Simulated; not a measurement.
# Si2OsMn2, a composed functional: a self-consistent calculation at fixed positions

Program: an electronic-structure code (development build), plane waves with its own PAW datasets. The cell is a known structure type with other elements put in, at an estimated volume. It was generated, and needn't be a real material.

## Input

Lengths are in Å, energies in eV and positions fractional. Keys for the starting density, mixing and convergence are left out.

```yaml
crystal:
  lattice:
    - [0.0, 3.729135, 0.0]
    - [3.729135, 0.0, 0.0]
    - [1.864568, 1.864568, -4.871288]
  atoms:
    - { symbol: Si, position: [0.3786, 0.3786, 0.2428] }
    - { symbol: Si, position: [0.6214, 0.6214, 0.7572] }
    - { symbol: Os, position: [0.0, 0.0, 0.0] }
    - { symbol: Mn, position: [0.75, 0.25, 0.5] }
    - { symbol: Mn, position: [0.25, 0.75, 0.5] }
kpoints:
  mp_grid: { grid: [5, 5, 4], shift: [0.0, 0.0, 0.5] }
magnetization:
  spin_polarized: false
scf:
  occupations: { method: fermi_dirac }
  lower_state_search: "off"
hamiltonian:
  pseudopotentials: { kind: paw }
  xc: { exchange: b88, correlation: lda }
basis:
  ecutwfc: 420
```

## Result

- Free energy: -20678.9870 eV per cell, -4135.7974 eV per atom (its zero depends on the PAW datasets)
- Energy extrapolated to zero smearing: -20678.8591 eV per cell
- Valence electrons: 54
- k-points at the start of the run: 30
- Spin: not polarised

Electrons near each atom are the smooth valence density's integral over a sphere (radii in Å: Si 1.40, Os 1.40, Mn 1.40). The spheres may overlap, only waves up to 11 Å⁻¹ are summed, and the values aren't ionic charges.

| Atom | Electrons |
|---|---|
| Si 1 | 4.13 |
| Si 2 | 4.13 |
| Os 3 | 14.51 |
| Mn 4 | 15.24 |
| Mn 5 | 15.24 |

Long-wave Fourier components of the smooth valence density, as its integral over the cell times exp(-iG·r), in electrons:

| h k l | d, Å | Re | Im |
|---|---|---|---|
| 0 0 1 | 4.871 | -13.0 | 0.00 |
| 0 1 0 | 3.483 | 8.14 | 0.00 |
| 0 1 1 | 3.483 | 8.14 | 0.00 |
| 1 0 0 | 3.483 | 8.14 | 0.00 |
| 1 0 1 | 3.483 | 8.14 | 0.00 |
| 1 1 1 | 2.637 | -9.87 | 0.00 |
| 1 -1 0 | 2.637 | -9.87 | 0.00 |
| 0 1 2 | 2.449 | 7.92 | 0.00 |
| 1 0 2 | 2.449 | 7.92 | 0.00 |
| 0 1 -1 | 2.449 | 7.92 | 0.00 |
| 1 0 -1 | 2.449 | 7.92 | 0.00 |
| 0 0 2 | 2.436 | 24.2 | 0.00 |
| 1 1 2 | 2.319 | 23.8 | 0.00 |
| 1 1 0 | 2.319 | 23.8 | 0.00 |

This state isn't known to be the ground state.
